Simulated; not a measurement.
# Ag2Al2S4, PBE with spin-orbit coupling: a self-consistent calculation at fixed positions

Program: an electronic-structure code (development build), plane waves with its own PAW datasets. The cell is strained, with displaced atoms. It was generated, and needn't be a real material.

## Input

Lengths are in Å, energies in eV and positions fractional. Keys for the starting density, mixing and convergence are left out.

```yaml
crystal:
  lattice:
    - [-0.004144, 5.513553, -0.041683]
    - [5.604701, -0.004144, 0.042031]
    - [2.762418, 2.792252, -5.022489]
  atoms:
    - { symbol: Ag, position: [0.039029, 0.992709, 0.97803] }
    - { symbol: Ag, position: [0.772479, 0.247546, 0.475388] }
    - { symbol: Al, position: [0.501063, 0.500246, 0.007905] }
    - { symbol: Al, position: [0.278148, 0.760099, 0.496684] }
    - { symbol: S, position: [0.371161, 0.413046, 0.726924] }
    - { symbol: S, position: [0.545007, 0.116892, 0.254981] }
    - { symbol: S, position: [0.899528, 0.831528, 0.703088] }
    - { symbol: S, position: [0.143516, 0.651668, 0.240671] }
kpoints:
  mp_grid: { grid: [4, 4, 4], shift: [0.0, 0.5, 0.0] }
magnetization:
  noncollinear: true
  spin_orbit: true
scf:
  occupations: { method: fermi_dirac, width: 0.0112 }
hamiltonian:
  pseudopotentials: { kind: paw_fr }
  xc: pbe
basis:
  ecutwfc: 420
```

## Result

- Free energy: -19873.1824 eV per cell, -2484.1478 eV per atom (its zero depends on the PAW datasets)
- Energy extrapolated to zero smearing: -19873.1824 eV per cell
- Valence electrons: 68
- k-points at the start of the run: 32
- Spin: spinor wavefunctions, with every site's spin moment under 0.01 μB

Electrons near each atom are the smooth valence density's integral over a sphere (radii in Å: Ag 1.40, Al 1.40, S 1.32). The spheres may overlap, only waves up to 11 Å⁻¹ are summed, and the values aren't ionic charges.

| Atom | Electrons |
|---|---|
| Ag 1 | 18.25 |
| Ag 2 | 18.14 |
| Al 3 | 2.44 |
| Al 4 | 3.26 |
| S 5 | 5.60 |
| S 6 | 5.70 |
| S 7 | 5.62 |
| S 8 | 5.65 |

Long-wave Fourier components of the smooth valence density, as the integral over the cell of the density times exp(-iG·r), in electrons:

| h k l | d, Å | Re | Im |
|---|---|---|---|
| 0 0 1 | 5.022 | -1.87 | -0.60 |
| 0 1 0 | 4.926 | 14.0 | -11.6 |
| 1 0 1 | 4.864 | 13.0 | -14.8 |
| 0 1 1 | 4.863 | 10.4 | 14.4 |
| 1 0 0 | 4.803 | 15.1 | 7.60 |
| 1 -1 0 | 3.933 | -0.60 | -4.25 |
| 1 1 1 | 3.928 | -0.34 | -1.34 |
| 1 -1 1 | 3.129 | 24.7 | 8.85 |
| 1 1 2 | 3.094 | 29.5 | -7.01 |
| 1 1 0 | 3.094 | 26.0 | 6.30 |
| 1 -1 -1 | 3.065 | 24.6 | -19.3 |
| 0 1 -1 | 2.893 | 13.9 | 11.8 |
| 1 0 2 | 2.881 | 10.7 | 12.9 |
| 0 1 2 | 2.855 | 16.9 | -7.91 |

This state isn't known to be the ground state.
